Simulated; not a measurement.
# CuS2Cr, HSE06: a self-consistent calculation at fixed positions

Program: an electronic-structure code (development build), plane waves with its own PAW datasets. The cell is a known structure type with other elements put in, then strained and with its atoms displaced. It was generated, and needn't be a real material.

## Input

Lengths are in Å, energies in eV and positions fractional. Keys for the starting density, mixing and convergence are left out.

```yaml
crystal:
  lattice:
    - [3.277927, 0.088619, -0.051525]
    - [-1.562217, 2.837271, -0.01426]
    - [-1.71979, 0.820773, 6.732759]
  atoms:
    - { symbol: Cu, position: [0.154644, 0.815932, 0.543809], spin: 1.0 }
    - { symbol: S, position: [0.46136, 0.575972, 0.221983] }
    - { symbol: Cr, position: [0.055319, 0.009918, 0.012391], spin: -3.0 }
    - { symbol: S, position: [0.65854, 0.418137, 0.862059] }
kpoints:
  mp_grid: { grid: [6, 6, 3], shift: [0, 0, 0] }
magnetization:
  spin_polarized: true
scf:
  occupations: { method: fermi_dirac }
hamiltonian:
  pseudopotentials: { kind: paw }
  xc: hse06
basis:
  ecutwfc: 420
```

## Result

- Free energy: -11806.8542 eV per cell, -2951.7136 eV per atom (its zero depends on the PAW datasets)
- Energy extrapolated to zero smearing: -11806.8536 eV per cell
- Valence electrons: 45
- k-points at the start of the run: 56
- Spin: collinear
- Total spin moment of the cell: about -3.0 μB

Electrons near each atom are the smooth valence density's integral over a sphere (radii in Å: Cu 1.40, S 1.32, Cr 1.40). The spheres may overlap, only waves up to 11 Å⁻¹ are summed, and the values aren't ionic charges. The spin moments are the program's own, from other spheres that don't overlap.

| Atom | Electrons | Spin moment, μB |
|---|---|---|
| Cu 1 | 17.98 | -0.03 |
| S 2 | 5.49 | 0.01 |
| Cr 3 | 14.19 | -2.45 |
| S 4 | 5.82 | 0.03 |

Long-wave Fourier components of the smooth valence density, as the integral over the cell of the density times exp(-iG·r), in electrons:

| h k l | d, Å | Re | Im |
|---|---|---|---|
| 0 0 1 | 6.716 | -0.29 | 2.68 |
| 0 0 2 | 3.358 | 19.4 | -7.53 |
| 1 0 0 | 2.866 | 12.9 | -13.4 |
| 0 1 0 | 2.860 | 10.5 | 12.4 |
| 1 0 -1 | 2.829 | -1.37 | 6.64 |
| 1 -1 -1 | 2.761 | 9.76 | 12.0 |
| 0 1 1 | 2.748 | 0.06 | -12.2 |
| 1 -1 0 | 2.673 | 2.69 | -14.9 |
| 0 1 -1 | 2.528 | 3.53 | -14.0 |
| 1 0 1 | 2.478 | 0.68 | 11.1 |
| 1 -1 -2 | 2.449 | 4.62 | -14.7 |
| 1 0 -2 | 2.407 | 22.8 | -6.41 |
| 0 1 2 | 2.313 | 20.3 | 4.36 |
| 1 -1 1 | 2.276 | 18.6 | 4.20 |

This state isn't known to be the ground state. A hybrid can settle in a wrong state on a partly filled d or f shell, so these values are doubtful.
